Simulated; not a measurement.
# Li4Ge2Dy, a composed functional: a self-consistent calculation at fixed positions

Program: an electronic-structure code (development build), plane waves with its own PAW datasets. The cell is a known structure type with other elements put in, at an estimated volume. It was generated, and needn't be a real material.

## Input

Lengths are in Å, energies in eV and positions fractional. Keys for the starting density, mixing and convergence are left out.

```yaml
crystal:
  lattice:
    - [4.944153, 0.0, 0.0]
    - [-2.472077, 4.281763, 0.0]
    - [-2.472077, 1.427254, 6.346966]
  atoms:
    - { symbol: Li, position: [0.787, 0.213, 0.361] }
    - { symbol: Li, position: [0.213, 0.787, 0.639] }
    - { symbol: Li, position: [0.927, 0.073, 0.781] }
    - { symbol: Li, position: [0.073, 0.927, 0.219] }
    - { symbol: Ge, position: [0.635, 0.365, 0.905] }
    - { symbol: Ge, position: [0.365, 0.635, 0.095] }
    - { symbol: Dy, position: [0.5, 0.5, 0.5] }
kpoints:
  mp_grid: { grid: [4, 4, 3], shift: [0.0, 0.0, 0.5] }
magnetization:
  spin_polarized: false
scf:
  occupations: { method: fermi_dirac }
  lower_state_search: "off"
hamiltonian:
  pseudopotentials: { kind: paw }
  xc: { exchange: { slater: 0.24, pbe: 0.76 }, correlation: pbe }
basis:
  ecutwfc: 420
```

## Result

- Free energy: -19879.7439 eV per cell, -2839.9634 eV per atom (its zero depends on the PAW datasets)
- Energy extrapolated to zero smearing: -19879.3147 eV per cell
- Valence electrons: 60
- k-points at the start of the run: 17
- Spin: not polarised

Electrons near each atom are the smooth valence density's integral over a sphere (radii in Å: Li 1.40, Ge 1.40, Dy 1.40). The spheres may overlap, only waves up to 11 Å⁻¹ are summed, and the values aren't ionic charges.

| Atom | Electrons |
|---|---|
| Li 1 | 2.67 |
| Li 2 | 2.67 |
| Li 3 | 2.57 |
| Li 4 | 2.57 |
| Ge 5 | 12.79 |
| Ge 6 | 12.79 |
| Dy 7 | 18.13 |

Long-wave Fourier components of the smooth valence density, as its integral over the cell times exp(-iG·r), in electrons:

| h k l | d, Å | Re | Im |
|---|---|---|---|
| 0 0 1 | 6.347 | 0.96 | 0.00 |
| 1 0 0 | 4.177 | -25.3 | 0.00 |
| 1 -1 -1 | 4.177 | -25.4 | 0.00 |
| 0 1 0 | 4.177 | -25.3 | 0.00 |
| 1 0 -1 | 3.905 | 10.8 | 0.00 |
| 1 -1 0 | 3.905 | 10.8 | 0.00 |
| 0 1 1 | 3.905 | 10.8 | 0.00 |
| 1 0 1 | 3.183 | -4.97 | 0.00 |
| 1 -1 -2 | 3.183 | -4.97 | 0.00 |
| 0 1 -1 | 3.183 | -4.97 | 0.00 |
| 0 0 2 | 3.174 | 16.0 | 0.00 |
| 0 1 2 | 2.846 | -2.78 | 0.00 |
| 1 0 -2 | 2.846 | -2.78 | 0.00 |
| 1 -1 1 | 2.846 | -2.78 | 0.00 |

This state isn't known to be the ground state.
